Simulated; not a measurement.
# Cu2Pt2Te6Y2, a composed functional: a self-consistent calculation at fixed positions

Program: an electronic-structure code (development build), plane waves with its own PAW datasets. The cell is a known structure type with other elements put in, at an estimated volume. It was generated, and needn't be a real material.

## Input

Lengths are in Å, energies in eV and positions fractional. Keys for the starting density, mixing and convergence are left out.

```yaml
crystal:
  lattice:
    - [4.267819, 0.0, 0.0]
    - [2.13391, -7.130488, 0.0]
    - [0.0, 0.0, -10.945439]
  atoms:
    - { symbol: Cu, position: [0.4673, 0.0654, 0.75] }
    - { symbol: Cu, position: [0.5327, 0.9346, 0.25] }
    - { symbol: Pt, position: [0.74997, 0.50006, 0.75] }
    - { symbol: Pt, position: [0.25003, 0.49994, 0.25] }
    - { symbol: Te, position: [0.3622, 0.2756, 0.94085] }
    - { symbol: Te, position: [0.6378, 0.7244, 0.44085] }
    - { symbol: Te, position: [0.6378, 0.7244, 0.05915] }
    - { symbol: Te, position: [0.3622, 0.2756, 0.55915] }
    - { symbol: "Y", position: [0.0, 0.0, 0.0] }
    - { symbol: "Y", position: [0.0, 0.0, 0.5] }
    - { symbol: Te, position: [0.07094, 0.85812, 0.75] }
    - { symbol: Te, position: [0.92906, 0.14188, 0.25] }
kpoints:
  mp_grid: { grid: [5, 3, 2], shift: [0.5, 0.0, 0.5] }
magnetization:
  spin_polarized: false
scf:
  occupations: { method: fermi_dirac, width: 0.1078 }
  lower_state_search: "off"
hamiltonian:
  pseudopotentials: { kind: paw }
  xc: { exchange: { rpbe: 0.37, pbe: 0.63 }, correlation: lyp }
basis:
  ecutwfc: 420
```

## Result

- Free energy: -87859.5139 eV per cell, -7321.6262 eV per atom (its zero depends on the PAW datasets)
- Energy extrapolated to zero smearing: -87859.2609 eV per cell
- Valence electrons: 192
- k-points at the start of the run: 8
- Spin: not polarised

Electrons near each atom are the smooth valence density's integral over a sphere (radii in Å: Cu 1.40, Pt 1.40, Te 1.40, Y 1.40). The spheres may overlap, only waves up to 11 Å⁻¹ are summed, and the values aren't ionic charges.

| Atom | Electrons |
|---|---|
| Cu 1 | 18.60 |
| Cu 2 | 18.60 |
| Pt 3 | 16.54 |
| Pt 4 | 16.54 |
| Te 5 | 14.16 |
| Te 6 | 14.16 |
| Te 7 | 14.16 |
| Te 8 | 14.16 |
| Y 9 | 8.97 |
| Y 10 | 8.97 |
| Te 11 | 14.25 |
| Te 12 | 14.25 |

Long-wave Fourier components of the smooth valence density, as its integral over the cell times exp(-iG·r), in electrons:

| h k l | d, Å | Re | Im |
|---|---|---|---|
| 0 1 0 | 7.130 | 27.6 | 0.00 |
| 0 1 1 | 5.974 | 12.4 | 0.00 |
| 0 1 -1 | 5.974 | -12.4 | 0.00 |
| 0 0 2 | 5.473 | -35.9 | 0.00 |
| 0 1 2 | 4.341 | -8.58 | 0.00 |
| 0 1 -2 | 4.341 | -8.58 | 0.00 |
| 1 0 0 | 4.089 | -27.1 | 0.00 |
| 1 1 0 | 4.089 | -27.1 | 0.00 |
| 1 0 1 | 3.830 | 2.55 | 0.00 |
| 1 0 -1 | 3.830 | -2.55 | 0.00 |
| 1 1 1 | 3.830 | -2.55 | 0.00 |
| 1 1 -1 | 3.830 | 2.55 | 0.00 |
| 0 2 0 | 3.565 | 13.4 | 0.00 |
| 0 2 1 | 3.390 | -2.57 | 0.00 |

This state isn't known to be the ground state.
